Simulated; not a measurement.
# Co15B4Y4Ir, r2SCAN: a self-consistent calculation at fixed positions

Program: an electronic-structure code (development build), plane waves with its own PAW datasets. The cell is a crystal's, with a point defect. It was generated, and needn't be a real material.

## Input

Lengths are in Å, energies in eV and positions fractional. Keys for the starting density, mixing and convergence are left out.

```yaml
crystal:
  lattice:
    - [8.127528, 4.656026, 0.015143]
    - [-2.374031, 4.075539, 0.013164]
    - [0.001359, 0.021657, 6.769146]
  atoms:
    - { symbol: Co, position: [0.155957, 0.50921, 0.994811] }
    - { symbol: Co, position: [0.679784, 0.987784, 0.001294] }
    - { symbol: Co, position: [0.336749, 0.982924, 0.004941] }
    - { symbol: Co, position: [0.817173, 0.485616, 0.019355] }
    - { symbol: B, position: [0.164858, 0.505213, 0.502004] }
    - { symbol: B, position: [0.660283, 0.007661, 0.487778] }
    - { symbol: B, position: [0.326157, 0.02498, 0.484198] }
    - { symbol: B, position: [0.842711, 0.48968, 0.502669] }
    - { symbol: "Y", position: [0.000661, 0.019222, 0.492577] }
    - { symbol: "Y", position: [0.511692, 0.515063, 0.484539] }
    - { symbol: "Y", position: [0.983524, 0.00362, 0.001835] }
    - { symbol: "Y", position: [0.513467, 0.494367, 0.996097] }
    - { symbol: Co, position: [0.265137, 0.738944, 0.29312] }
    - { symbol: Co, position: [0.733924, 0.258044, 0.28442] }
    - { symbol: Ir, position: [0.249235, 0.263475, 0.285295] }
    - { symbol: Co, position: [0.746209, 0.725391, 0.288825] }
    - { symbol: Co, position: [0.99198, 0.500968, 0.279265] }
    - { symbol: Co, position: [0.492072, 0.020654, 0.278201] }
    - { symbol: Co, position: [0.997392, 0.506101, 0.721435] }
    - { symbol: Co, position: [0.507852, 0.009491, 0.730971] }
    - { symbol: Co, position: [0.248108, 0.23735, 0.724598] }
    - { symbol: Co, position: [0.747837, 0.759149, 0.715687] }
    - { symbol: Co, position: [0.263279, 0.72255, 0.707493] }
    - { symbol: Co, position: [0.75784, 0.239638, 0.716675] }
kpoints:
  mp_grid: { grid: [2, 4, 3], shift: [0.0, 0.0, 0.0] }
magnetization:
  spin_polarized: false
scf:
  occupations: { method: tetrahedron }
  lower_state_search: "off"
hamiltonian:
  pseudopotentials: { kind: paw }
  xc: r2scan
basis:
  ecutwfc: 500
```

## Result

- Free energy: -104985.9510 eV per cell, -4374.4146 eV per atom (its zero depends on the PAW datasets)
- Valence electrons: 328
- k-points at the start of the run: 14
- Spin: not polarised

Electrons near each atom are the smooth valence density's integral over a sphere (radii in Å: Co 1.39, B 1.15, Y 1.40, Ir 1.40). The spheres may overlap, only waves up to 11 Å⁻¹ are summed, and the values aren't ionic charges.

| Atom | Electrons |
|---|---|
| Co 1 | 16.89 |
| Co 2 | 16.99 |
| Co 3 | 16.91 |
| Co 4 | 17.05 |
| B 5 | 3.26 |
| B 6 | 3.11 |
| B 7 | 3.41 |
| B 8 | 3.08 |
| Y 9 | 9.03 |
| Y 10 | 9.07 |
| Y 11 | 8.92 |
| Y 12 | 8.95 |
| Co 13 | 17.58 |
| Co 14 | 17.49 |
| Ir 15 | 16.76 |
| Co 16 | 17.38 |
| Co 17 | 17.06 |
| Co 18 | 17.18 |
| Co 19 | 17.00 |
| Co 20 | 16.89 |
| Co 21 | 17.08 |
| Co 22 | 17.17 |
| Co 23 | 17.15 |
| Co 24 | 17.25 |

Long-wave Fourier components of the smooth valence density, as its integral over the cell times exp(-iG·r), in electrons:

| h k l | d, Å | Re | Im |
|---|---|---|---|
| 1 0 0 | 9.366 | -3.58 | 6.07 |
| 0 0 1 | 6.769 | 14.5 | -2.40 |
| 1 0 1 | 5.495 | 1.94 | 6.01 |
| 1 0 -1 | 5.477 | -1.88 | 0.42 |
| 0 1 0 | 4.716 | -5.04 | -0.01 |
| 2 0 0 | 4.683 | -62.8 | 2.20 |
| 1 -1 0 | 4.225 | -63.8 | 2.27 |
| 1 1 0 | 4.200 | -56.6 | -1.47 |
| 0 1 1 | 3.880 | 2.71 | 5.58 |
| 0 1 -1 | 3.860 | 1.92 | -6.09 |
| 2 0 1 | 3.857 | -9.51 | -2.42 |
| 2 0 -1 | 3.845 | -13.1 | 1.04 |
| 1 -1 -1 | 3.589 | -3.91 | -2.58 |
| 1 1 1 | 3.579 | -19.0 | -2.61 |

This state isn't known to be the ground state.
